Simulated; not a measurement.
# Si8Ge, PBEsol: a self-consistent calculation at fixed positions

Program: an electronic-structure code (development build), plane waves with its own PAW datasets. The cell is a crystal's, with a point defect. It was generated, and needn't be a real material.

## Input

Lengths are in Å, energies in eV and positions fractional. Keys for the starting density, mixing and convergence are left out.

```yaml
crystal:
  lattice:
    - [-5.682874, -0.007657, 0.006213]
    - [-0.006213, 0.00998, 5.718061]
    - [2.845987, 5.714862, 2.865903]
  atoms:
    - { symbol: Si, position: [0.992949, 0.991314, 0.010888] }
    - { symbol: Si, position: [0.485564, 0.510044, 0.989918] }
    - { symbol: Si, position: [0.761729, 0.739028, 0.504906] }
    - { symbol: Si, position: [0.254081, 0.242891, 0.503945] }
    - { symbol: Si, position: [0.880533, 0.112269, 0.256557] }
    - { symbol: Si, position: [0.384469, 0.626671, 0.246415] }
    - { symbol: Si, position: [0.621725, 0.870377, 0.738558] }
    - { symbol: Si, position: [0.127498, 0.371872, 0.755784] }
    - { symbol: Ge, position: [0.918879, 0.608692, 0.227077] }
kpoints:
  mp_grid: { grid: [4, 4, 3], shift: [0.0, 0.5, 0.0] }
magnetization:
  spin_polarized: false
scf:
  occupations: { method: fermi_dirac }
  lower_state_search: "off"
hamiltonian:
  pseudopotentials: { kind: paw }
  xc: pbesol
basis:
  ecutwfc: 420
```

## Result

- Free energy: -9221.9590 eV per cell, -1024.6621 eV per atom (its zero depends on the PAW datasets)
- Energy extrapolated to zero smearing: -9221.8956 eV per cell
- Valence electrons: 46
- k-points at the start of the run: 24
- Spin: not polarised

Electrons near each atom are the smooth valence density's integral over a sphere (radii in Å: Si 1.40, Ge 1.40). The spheres may overlap, only waves up to 11 Å⁻¹ are summed, and the values aren't ionic charges.

| Atom | Electrons |
|---|---|
| Si 1 | 3.52 |
| Si 2 | 3.40 |
| Si 3 | 3.39 |
| Si 4 | 3.46 |
| Si 5 | 3.33 |
| Si 6 | 3.38 |
| Si 7 | 3.32 |
| Si 8 | 3.30 |
| Ge 9 | 13.31 |

Long-wave Fourier components of the smooth valence density, as its integral over the cell times exp(-iG·r), in electrons:

| h k l | d, Å | Re | Im |
|---|---|---|---|
| 0 0 1 | 5.706 | 1.63 | -12.1 |
| 0 1 1 | 5.119 | 6.08 | 10.0 |
| 0 1 0 | 5.105 | -9.25 | 8.08 |
| 1 0 -1 | 5.093 | -4.47 | 11.2 |
| 1 0 0 | 5.082 | 10.5 | 5.72 |
| 1 1 0 | 4.035 | -11.0 | 2.00 |
| 1 -1 -1 | 4.026 | 9.65 | -4.81 |
| 1 -1 -2 | 3.297 | 11.4 | 2.72 |
| 1 1 1 | 3.296 | 5.78 | 4.93 |
| 1 1 -1 | 3.294 | 2.19 | -4.01 |
| 1 -1 0 | 3.283 | 1.87 | -4.20 |
| 0 1 2 | 3.172 | 9.42 | -4.16 |
| 1 0 -2 | 3.165 | -9.71 | -2.17 |
| 0 1 -1 | 3.162 | -7.49 | -6.36 |

This state isn't known to be the ground state.
